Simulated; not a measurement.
# BiTe4SnMg2, r2SCAN: a self-consistent calculation at fixed positions

Program: an electronic-structure code (development build), plane waves with its own PAW datasets. The cell is a known structure type with other elements put in, at an estimated volume. It was generated, and needn't be a real material.

## Input

Lengths are in Å, energies in eV and positions fractional. Keys for the starting density, mixing and convergence are left out.

```yaml
crystal:
  lattice:
    - [-4.061865, 4.061865, 3.407129]
    - [4.061865, -4.061865, 3.407129]
    - [4.061865, 4.061865, -3.407129]
  atoms:
    - { symbol: Bi, position: [0.0, 0.0, 0.0] }
    - { symbol: Te, position: [0.4297, 0.4297, 0.3422] }
    - { symbol: Te, position: [0.5703, 0.9125, 0.0] }
    - { symbol: Te, position: [0.0875, 0.0875, 0.6578] }
    - { symbol: Te, position: [0.9125, 0.5703, 0.0] }
    - { symbol: Sn, position: [0.5, 0.5, 0.0] }
    - { symbol: Mg, position: [0.0, 0.5, 0.5] }
    - { symbol: Mg, position: [0.5, 0.0, 0.5] }
kpoints:
  mp_grid: { grid: [4, 4, 3], shift: [0.0, 0.0, 0.5] }
magnetization:
  spin_polarized: false
scf:
  occupations: { method: fermi_dirac }
  lower_state_search: "off"
hamiltonian:
  pseudopotentials: { kind: paw }
  xc: r2scan
basis:
  ecutwfc: 500
```

## Result

- Free energy: -50277.8250 eV per cell, -6284.7281 eV per atom (its zero depends on the PAW datasets)
- Energy extrapolated to zero smearing: -50277.7700 eV per cell
- Valence electrons: 113
- k-points at the start of the run: 17
- Spin: not polarised

Electrons near each atom are the smooth valence density's integral over a sphere (radii in Å: Bi 1.40, Te 1.40, Sn 1.40, Mg 1.40). The spheres may overlap, only waves up to 11 Å⁻¹ are summed, and the values aren't ionic charges.

| Atom | Electrons |
|---|---|
| Bi 1 | 13.20 |
| Te 2 | 14.30 |
| Te 3 | 14.30 |
| Te 4 | 14.30 |
| Te 5 | 14.30 |
| Sn 6 | 12.67 |
| Mg 7 | 8.68 |
| Mg 8 | 8.68 |

Long-wave Fourier components of the smooth valence density, as its integral over the cell times exp(-iG·r), in electrons:

| h k l | d, Å | Re | Im |
|---|---|---|---|
| 0 0 1 | 5.744 | 18.6 | 0.00 |
| 1 -1 0 | 5.744 | 18.6 | 0.00 |
| 0 1 0 | 5.221 | -0.92 | 0.00 |
| 0 1 -1 | 5.221 | -0.92 | 0.00 |
| 1 0 0 | 5.221 | -0.92 | 0.00 |
| 1 0 -1 | 5.221 | -0.92 | 0.00 |
| 1 -1 1 | 4.062 | 10.5 | 0.00 |
| 1 -1 -1 | 4.062 | 10.5 | 0.00 |
| 1 1 -1 | 3.407 | -8.88 | 0.00 |
| 0 1 1 | 3.206 | 0.41 | 29.3 |
| 0 1 -2 | 3.206 | 0.42 | 29.3 |
| 1 0 1 | 3.206 | 0.41 | 29.3 |
| 1 0 -2 | 3.206 | 0.42 | 29.3 |
| 1 -2 0 | 3.206 | 0.41 | 29.3 |

This state isn't known to be the ground state.
